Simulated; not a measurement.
# Ni4C4O12, PBE +U: a self-consistent calculation at fixed positions

Program: an electronic-structure code (development build), plane waves with its own PAW datasets. The cell is a known structure type with other elements put in, at an estimated volume. It was generated, and needn't be a real material.

## Input

Lengths are in Å, energies in eV and positions fractional. Keys for the starting density, mixing and convergence are left out.

```yaml
crystal:
  lattice:
    - [2.3386498, 1.35022224, 5.1088901]
    - [-2.3386488, 4.05066573, 0.0]
    - [7.01594739, -1.35022224, -5.1088901]
  atoms:
    - { symbol: Ni, position: [0.0, 0.0, 0.0], spin: 2.0 }
    - { symbol: Ni, position: [0.5, 0.0, 0.5], spin: 2.0 }
    - { symbol: Ni, position: [0.0, 0.5, 0.5], spin: -2.0 }
    - { symbol: Ni, position: [0.5, 0.5, 0.0], spin: -2.0 }
    - { symbol: C, position: [0.0, 0.75, 0.25] }
    - { symbol: C, position: [0.5, 0.75, 0.75] }
    - { symbol: C, position: [0.0, 0.25, 0.75] }
    - { symbol: C, position: [0.5, 0.25, 0.25] }
    - { symbol: O, position: [0.134875, 0.75, 0.384875] }
    - { symbol: O, position: [0.634875, 0.75, 0.884875] }
    - { symbol: O, position: [0.0, 0.01975, 0.25] }
    - { symbol: O, position: [0.5, 0.01975, 0.75] }
    - { symbol: O, position: [0.365125, 0.48025, 0.615125] }
    - { symbol: O, position: [0.865125, 0.48025, 0.115125] }
    - { symbol: O, position: [0.365125, 0.25, 0.115125] }
    - { symbol: O, position: [0.865125, 0.25, 0.615125] }
    - { symbol: O, position: [0.0, 0.98025, 0.75] }
    - { symbol: O, position: [0.5, 0.98025, 0.25] }
    - { symbol: O, position: [0.134875, 0.51975, 0.884875] }
    - { symbol: O, position: [0.634875, 0.51975, 0.384875] }
kpoints:
  mp_grid: { grid: [3, 5, 3], shift: [0.5, 0.0, 0.5] }
magnetization:
  spin_polarized: true
scf:
  occupations: { method: fermi_dirac, width: 0.1205 }
hamiltonian:
  pseudopotentials: { kind: paw }
  xc: pbe
  hubbard:
    projectors: all-electron-ortho-atomic
    sites: [{ species: Ni, l: d, u_eff: 3.69 }]
basis:
  ecutwfc: 420
```

## Result

- Free energy: -31161.3435 eV per cell, -1558.0672 eV per atom (its zero depends on the PAW datasets)
- Energy extrapolated to zero smearing: -31161.3435 eV per cell
- Valence electrons: 160
- k-points at the start of the run: 23
- Spin: collinear
- Total spin moment of the cell: about 0.0 μB

Electrons near each atom are the smooth valence density's integral over a sphere (radii in Å: Ni 1.38, C 1.06, O 0.95). The spheres may overlap, only waves up to 11 Å⁻¹ are summed, and the values aren't ionic charges. The spin moments are the program's own, from other spheres that don't overlap.

| Atom | Electrons | Spin moment, μB |
|---|---|---|
| Ni 1 | 17.21 | 1.69 |
| Ni 2 | 17.21 | 1.69 |
| Ni 3 | 17.21 | -1.69 |
| Ni 4 | 17.21 | -1.69 |
| C 5 | 6.25 | 0.00 |
| C 6 | 6.25 | 0.00 |
| C 7 | 6.25 | 0.00 |
| C 8 | 6.25 | 0.00 |
| O 9 | 6.01 | 0.00 |
| O 10 | 6.01 | 0.00 |
| O 11 | 6.01 | 0.00 |
| O 12 | 6.01 | 0.00 |
| O 13 | 6.01 | 0.00 |
| O 14 | 6.01 | 0.00 |
| O 15 | 6.01 | 0.00 |
| O 16 | 6.01 | 0.00 |
| O 17 | 6.01 | 0.00 |
| O 18 | 6.01 | 0.00 |
| O 19 | 6.01 | 0.00 |
| O 20 | 6.01 | 0.00 |

Long-wave Fourier components of the smooth valence density, as its integral over the cell times exp(-iG·r), in electrons:

| h k l | d, Å | Re | Im |
|---|---|---|---|
| 1 1 -1 | 3.581 | 33.4 | 0.00 |
| 0 0 2 | 3.581 | 33.4 | 0.00 |
| 1 -1 1 | 3.581 | 33.4 | 0.00 |
| 1 -1 -1 | 2.784 | 71.7 | 0.00 |
| 2 0 0 | 2.784 | 71.7 | 0.00 |
| 1 1 -3 | 2.784 | 71.7 | 0.00 |
| 2 0 -2 | 2.554 | -4.93 | 0.00 |
| 1 1 1 | 2.339 | 34.8 | 0.00 |
| 0 2 -2 | 2.339 | 34.8 | 0.00 |
| 1 -1 3 | 2.339 | 34.8 | 0.00 |
| 2 1 0 | 2.126 | 29.3 | 0.00 |
| 0 1 2 | 2.126 | -29.3 | 0.00 |
| 1 2 -3 | 2.126 | -29.3 | 0.00 |
| 1 -2 1 | 2.126 | 29.3 | 0.00 |

This state isn't known to be the ground state.
